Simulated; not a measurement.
# Tl2Bi2S4, a composed functional: a self-consistent calculation at fixed positions

Program: an electronic-structure code (development build), plane waves with its own PAW datasets. The cell is disordered. It was generated, and needn't be a real material.

## Input

Lengths are in Å, energies in eV and positions fractional. Keys for the starting density, mixing and convergence are left out.

```yaml
crystal:
  lattice:
    - [6.700081, 0.563096, -0.274327]
    - [-0.262799, 6.139398, 0.453419]
    - [0.67716, 0.010551, 5.254887]
  atoms:
    - { symbol: Tl, position: [0.00623, 0.083772, 0.695276] }
    - { symbol: Tl, position: [0.685213, 0.290121, 0.129611] }
    - { symbol: Bi, position: [0.441324, 0.55811, 0.61523] }
    - { symbol: Bi, position: [0.93416, 0.598356, 0.481596] }
    - { symbol: S, position: [0.280697, 0.801517, 0.152454] }
    - { symbol: S, position: [0.170317, 0.23607, 0.166312] }
    - { symbol: S, position: [0.447308, 0.072508, 0.765962] }
    - { symbol: S, position: [0.710695, 0.766682, 0.956594] }
kpoints:
  mp_grid: { grid: [3, 3, 4], shift: [0.0, 0.0, 0.0] }
magnetization:
  spin_polarized: false
scf:
  occupations: { method: fermi_dirac }
  lower_state_search: "off"
hamiltonian:
  pseudopotentials: { kind: paw }
  xc: { exchange: { rpw86: 0.37, b88: 0.63 }, correlation: lyp }
basis:
  ecutwfc: 420
```

## Result

- Free energy: -51494.7613 eV per cell, -6436.8452 eV per atom (its zero depends on the PAW datasets)
- Energy extrapolated to zero smearing: -51494.6508 eV per cell
- Valence electrons: 80
- k-points at the start of the run: 19
- Spin: not polarised

Electrons near each atom are the smooth valence density's integral over a sphere (radii in Å: Tl 1.40, Bi 1.40, S 1.32). The spheres may overlap, only waves up to 11 Å⁻¹ are summed, and the values aren't ionic charges.

| Atom | Electrons |
|---|---|
| Tl 1 | 11.22 |
| Tl 2 | 11.21 |
| Bi 3 | 12.61 |
| Bi 4 | 12.69 |
| S 5 | 5.02 |
| S 6 | 5.05 |
| S 7 | 5.08 |
| S 8 | 5.10 |

Long-wave Fourier components of the smooth valence density, as its integral over the cell times exp(-iG·r), in electrons:

| h k l | d, Å | Re | Im |
|---|---|---|---|
| 1 0 0 | 6.700 | 1.97 | 4.14 |
| 0 1 0 | 6.144 | -8.11 | -1.85 |
| 0 0 1 | 5.267 | -6.99 | 6.61 |
| 1 1 0 | 4.602 | 9.46 | -5.89 |
| 1 -1 0 | 4.458 | 3.99 | -3.79 |
| 1 0 1 | 4.322 | -5.17 | 2.85 |
| 0 1 1 | 4.137 | 9.38 | -3.48 |
| 1 0 -1 | 3.980 | -11.5 | 5.18 |
| 0 1 -1 | 3.873 | 15.7 | -14.6 |
| 1 1 1 | 3.667 | 3.92 | 1.81 |
| 1 -1 1 | 3.416 | -13.7 | 14.4 |
| 1 -1 -1 | 3.389 | 4.37 | -14.5 |
| 2 0 0 | 3.350 | 9.95 | 5.07 |
| 1 1 -1 | 3.294 | 0.15 | -4.99 |

This state isn't known to be the ground state.
